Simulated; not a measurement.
# Te4Zr5, r2SCAN: a self-consistent calculation at fixed positions

Program: an electronic-structure code (development build), plane waves with its own PAW datasets. The cell is strained, with displaced atoms. It was generated, and needn't be a real material.

## Input

Lengths are in Å, energies in eV and positions fractional. Keys for the starting density, mixing and convergence are left out.

```yaml
crystal:
  lattice:
    - [0.040596, -0.003223, 3.914983]
    - [5.207718, -5.110609, 2.018884]
    - [5.317284, 5.260771, -1.905131]
  atoms:
    - { symbol: Te, position: [0.306721, 0.776393, 0.33515] }
    - { symbol: Te, position: [0.083479, 0.656515, 0.787599] }
    - { symbol: Te, position: [0.721007, 0.227911, 0.659834] }
    - { symbol: Te, position: [0.967574, 0.353939, 0.228669] }
    - { symbol: Zr, position: [0.9809, 0.012457, 0.000226] }
    - { symbol: Zr, position: [0.354352, 0.931995, 0.676837] }
    - { symbol: Zr, position: [0.273319, 0.336617, 0.944323] }
    - { symbol: Zr, position: [0.645845, 0.068507, 0.295788] }
    - { symbol: Zr, position: [0.699655, 0.685445, 0.046733] }
kpoints:
  mp_grid: { grid: [5, 3, 3], shift: [0.5, 0.0, 0.5] }
magnetization:
  spin_polarized: false
scf:
  occupations: { method: cold, width: 0.0162 }
  lower_state_search: "off"
hamiltonian:
  pseudopotentials: { kind: paw }
  xc: r2scan
basis:
  ecutwfc: 500
```

## Result

- Free energy: -48961.7043 eV per cell, -5440.1894 eV per atom (its zero depends on the PAW datasets)
- Energy extrapolated to zero smearing: -48961.7044 eV per cell
- Valence electrons: 124
- k-points at the start of the run: 23
- Spin: not polarised

Electrons near each atom are the smooth valence density's integral over a sphere (radii in Å: Te 1.40, Zr 1.40). The spheres may overlap, only waves up to 11 Å⁻¹ are summed, and the values aren't ionic charges.

| Atom | Electrons |
|---|---|
| Te 1 | 14.33 |
| Te 2 | 14.48 |
| Te 3 | 14.31 |
| Te 4 | 14.39 |
| Zr 5 | 10.25 |
| Zr 6 | 10.10 |
| Zr 7 | 10.25 |
| Zr 8 | 10.16 |
| Zr 9 | 10.25 |

Long-wave Fourier components of the smooth valence density, as the integral over the cell of the density times exp(-iG·r), in electrons:

| h k l | d, Å | Re | Im |
|---|---|---|---|
| 0 0 1 | 7.492 | 13.1 | -0.64 |
| 0 1 0 | 7.279 | 7.57 | 0.30 |
| 0 1 1 | 5.260 | -10.4 | 0.28 |
| 0 1 -1 | 5.183 | -8.72 | 1.54 |
| 0 0 2 | 3.746 | -21.8 | 0.59 |
| 1 1 0 | 3.694 | 7.29 | -0.81 |
| 1 1 -1 | 3.664 | 4.45 | -1.04 |
| 1 0 0 | 3.659 | 9.42 | -2.14 |
| 1 0 -1 | 3.643 | 9.04 | -0.63 |
| 0 2 0 | 3.640 | -19.4 | 1.02 |
| 0 1 2 | 3.351 | -10.8 | -2.48 |
| 0 1 -2 | 3.311 | 16.2 | 3.60 |
| 0 2 1 | 3.293 | 16.6 | -3.15 |
| 0 2 -1 | 3.255 | -6.24 | -0.85 |

This state isn't known to be the ground state.
